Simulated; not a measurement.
# F12Ta2Ag2, PBE: a self-consistent calculation at fixed positions

Program: an electronic-structure code (development build), plane waves with its own PAW datasets. The cell matches entry 1509333 of the Crystallography Open Database, at 1.002 times its volume per atom.

## Input

Lengths are in Å, energies in eV and positions fractional. Keys for the starting density, mixing and convergence are left out.

```yaml
crystal:
  lattice:
    - [4.999051, 0.0, 0.0]
    - [0.0, 4.999051, 0.0]
    - [0.0, 0.0, 9.613082]
  atoms:
    - { symbol: F, position: [0.733, 0.733, 0.0] }
    - { symbol: F, position: [0.267, 0.733, 0.5] }
    - { symbol: F, position: [0.267, 0.267, 0.0] }
    - { symbol: F, position: [0.733, 0.267, 0.5] }
    - { symbol: F, position: [0.812, 0.188, 0.135] }
    - { symbol: F, position: [0.812, 0.812, 0.635] }
    - { symbol: F, position: [0.188, 0.812, 0.135] }
    - { symbol: F, position: [0.188, 0.188, 0.635] }
    - { symbol: F, position: [0.812, 0.812, 0.365] }
    - { symbol: F, position: [0.812, 0.188, 0.865] }
    - { symbol: F, position: [0.188, 0.188, 0.365] }
    - { symbol: F, position: [0.188, 0.812, 0.865] }
    - { symbol: Ta, position: [0.0, 0.0, 0.0] }
    - { symbol: Ta, position: [0.0, 0.0, 0.5] }
    - { symbol: Ag, position: [0.5, 0.5, 0.25] }
    - { symbol: Ag, position: [0.5, 0.5, 0.75] }
kpoints:
  mp_grid: { grid: [4, 4, 2], shift: [0.0, 0.0, 0.5] }
magnetization:
  spin_polarized: false
scf:
  occupations: { method: fermi_dirac }
  lower_state_search: "off"
hamiltonian:
  pseudopotentials: { kind: paw }
  xc: pbe
basis:
  ecutwfc: 420
```

## Result

- Free energy: -44755.7521 eV per cell, -2797.2345 eV per atom (its zero depends on the PAW datasets)
- Energy extrapolated to zero smearing: -44755.7521 eV per cell
- Valence electrons: 148
- k-points at the start of the run: 6
- Spin: not polarised

Electrons near each atom are the smooth valence density's integral over a sphere (radii in Å: F 0.96, Ta 1.40, Ag 1.40). The spheres may overlap, only waves up to 11 Å⁻¹ are summed, and the values aren't ionic charges.

| Atom | Electrons |
|---|---|
| F 1 | 6.75 |
| F 2 | 6.75 |
| F 3 | 6.75 |
| F 4 | 6.75 |
| F 5 | 6.77 |
| F 6 | 6.77 |
| F 7 | 6.77 |
| F 8 | 6.77 |
| F 9 | 6.77 |
| F 10 | 6.77 |
| F 11 | 6.77 |
| F 12 | 6.77 |
| Ta 13 | 12.67 |
| Ta 14 | 12.67 |
| Ag 15 | 17.69 |
| Ag 16 | 17.69 |

Long-wave Fourier components of the smooth valence density, as its integral over the cell times exp(-iG·r), in electrons:

| h k l | d, Å | Re | Im |
|---|---|---|---|
| 0 1 0 | 4.999 | 3.59 | 0.00 |
| 1 0 0 | 4.999 | 3.59 | 0.00 |
| 0 0 2 | 4.806 | 6.03 | 0.00 |
| 1 1 0 | 3.535 | 49.9 | 0.00 |
| 1 -1 0 | 3.535 | 49.9 | 0.00 |
| 0 1 2 | 3.465 | 37.6 | 0.00 |
| 0 1 -2 | 3.465 | 37.6 | 0.00 |
| 1 0 2 | 3.465 | 37.6 | 0.00 |
| 1 0 -2 | 3.465 | 37.6 | 0.00 |
| 1 1 1 | 3.318 | 3.28 | 0.00 |
| 1 1 -1 | 3.318 | 3.28 | 0.00 |
| 1 -1 1 | 3.318 | -3.28 | 0.00 |
| 1 -1 -1 | 3.318 | -3.28 | 0.00 |
| 1 1 2 | 2.848 | -13.0 | 0.00 |

This state isn't known to be the ground state.
